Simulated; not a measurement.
# EuBi, PBE: a self-consistent calculation at fixed positions

Program: an electronic-structure code (development build), plane waves with its own PAW datasets. The cell is a known structure type with other elements put in, then strained and with its atoms displaced. It was generated, and needn't be a real material.

## Input

Lengths are in Å, energies in eV and positions fractional. Keys for the starting density, mixing and convergence are left out.

```yaml
crystal:
  lattice:
    - [3.692702, 0.027416, -0.003943]
    - [0.027416, 3.66087, -0.024352]
    - [-0.004893, -0.030224, 4.50999]
  atoms:
    - { symbol: Eu, position: [0.970833, 0.01914, 0.998762] }
    - { symbol: Bi, position: [0.444256, 0.526467, 0.483671] }
kpoints:
  mp_grid: { grid: [5, 5, 4], shift: [0.5, 0.5, 0.0] }
magnetization:
  spin_polarized: false
scf:
  occupations: { method: fermi_dirac }
  lower_state_search: "off"
hamiltonian:
  pseudopotentials: { kind: paw }
  xc: pbe
basis:
  ecutwfc: 420
```

## Result

- Free energy: -21157.8031 eV per cell, -10578.9015 eV per atom (its zero depends on the PAW datasets)
- Energy extrapolated to zero smearing: -21157.3763 eV per cell
- Valence electrons: 32
- k-points at the start of the run: 51
- Spin: not polarised

Electrons near each atom are the smooth valence density's integral over a sphere (radii in Å: Eu 1.40, Bi 1.40). The spheres may overlap, only waves up to 11 Å⁻¹ are summed, and the values aren't ionic charges.

| Atom | Electrons |
|---|---|
| Eu 1 | 14.77 |
| Bi 2 | 12.92 |

Long-wave Fourier components of the smooth valence density, as its integral over the cell times exp(-iG·r), in electrons:

| h k l | d, Å | Re | Im |
|---|---|---|---|
| 0 0 1 | 4.510 | 1.74 | -1.04 |
| 1 0 0 | 3.692 | 2.06 | -1.26 |
| 0 1 0 | 3.660 | 1.70 | 0.24 |
| 0 1 -1 | 2.861 | 16.3 | -3.16 |
| 1 0 -1 | 2.860 | 16.3 | 3.44 |
| 1 0 1 | 2.854 | 15.7 | 5.00 |
| 0 1 1 | 2.824 | 16.4 | -1.49 |
| 1 1 0 | 2.619 | 15.1 | 1.76 |
| 1 -1 0 | 2.580 | 13.6 | 5.73 |
| 1 1 -1 | 2.276 | 1.80 | -0.05 |
| 0 0 2 | 2.255 | 12.2 | 1.18 |
| 1 1 1 | 2.254 | 2.00 | -0.99 |
| 1 -1 1 | 2.247 | 2.44 | -0.89 |
| 1 -1 -1 | 2.232 | 1.94 | -0.06 |

This state isn't known to be the ground state.
